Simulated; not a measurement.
# Be5Se, r2SCAN with spin-orbit coupling: a self-consistent calculation at fixed positions

Program: an electronic-structure code (development build), plane waves with its own PAW datasets. The cell is a known structure type with other elements put in, at an estimated volume. It was generated, and needn't be a real material.

## Input

Lengths are in Å, energies in eV and positions fractional. Keys for the starting density, mixing and convergence are left out.

```yaml
crystal:
  lattice:
    - [0.0, 3.187822, 3.187822]
    - [3.187822, 0.0, 3.187822]
    - [3.187822, 3.187822, 0.0]
  atoms:
    - { symbol: Be, position: [0.625, 0.625, 0.625] }
    - { symbol: Be, position: [0.125, 0.625, 0.625] }
    - { symbol: Be, position: [0.625, 0.625, 0.125] }
    - { symbol: Be, position: [0.625, 0.125, 0.625] }
    - { symbol: Se, position: [0.0, 0.0, 0.0] }
    - { symbol: Be, position: [0.25, 0.25, 0.25] }
kpoints:
  mp_grid: { grid: [5, 5, 5], shift: [0.0, 0.0, 0.0] }
magnetization:
  noncollinear: true
  spin_orbit: true
scf:
  occupations: { method: gaussian, width: 0.166 }
hamiltonian:
  pseudopotentials: { kind: paw_fr }
  xc: r2scan
total_charge: 1
basis:
  ecutwfc: 500
```

## Result

- Free energy: -5947.0794 eV per cell, -991.1799 eV per atom (its zero depends on the PAW datasets)
- Energy extrapolated to zero smearing: -5947.0577 eV per cell
- Valence electrons: 25
- k-points at the start of the run: 10
- Spin: spinor wavefunctions, with every site's spin moment under 0.01 μB

Electrons near each atom are the smooth valence density's integral over a sphere (radii in Å: Be 1.31, Se 1.40). The spheres may overlap, only waves up to 11 Å⁻¹ are summed, and the values aren't ionic charges.

| Atom | Electrons |
|---|---|
| Be 1 | 1.90 |
| Be 2 | 1.90 |
| Be 3 | 1.90 |
| Be 4 | 1.90 |
| Se 5 | 14.87 |
| Be 6 | 1.48 |

Long-wave Fourier components of the smooth valence density, as its integral over the cell times exp(-iG·r), in electrons:

| h k l | d, Å | Re | Im |
|---|---|---|---|
| 0 1 0 | 3.681 | 10.8 | 0.43 |
| 1 0 0 | 3.681 | 10.8 | 0.43 |
| 1 1 1 | 3.681 | 10.8 | -0.43 |
| 0 0 1 | 3.681 | 10.8 | 0.43 |
| 0 1 1 | 3.188 | 10.6 | 0.00 |
| 1 0 1 | 3.188 | 10.6 | 0.00 |
| 1 1 0 | 3.188 | 10.6 | 0.00 |
| 0 1 -1 | 2.254 | 8.92 | 0.00 |
| 1 0 -1 | 2.254 | 8.92 | 0.00 |
| 1 1 2 | 2.254 | 8.92 | 0.00 |
| 1 2 1 | 2.254 | 8.92 | 0.00 |
| 1 -1 0 | 2.254 | 8.92 | 0.00 |
| 2 1 1 | 2.254 | 8.92 | 0.00 |
| 0 1 2 | 1.922 | 7.44 | -0.13 |

This state isn't known to be the ground state.
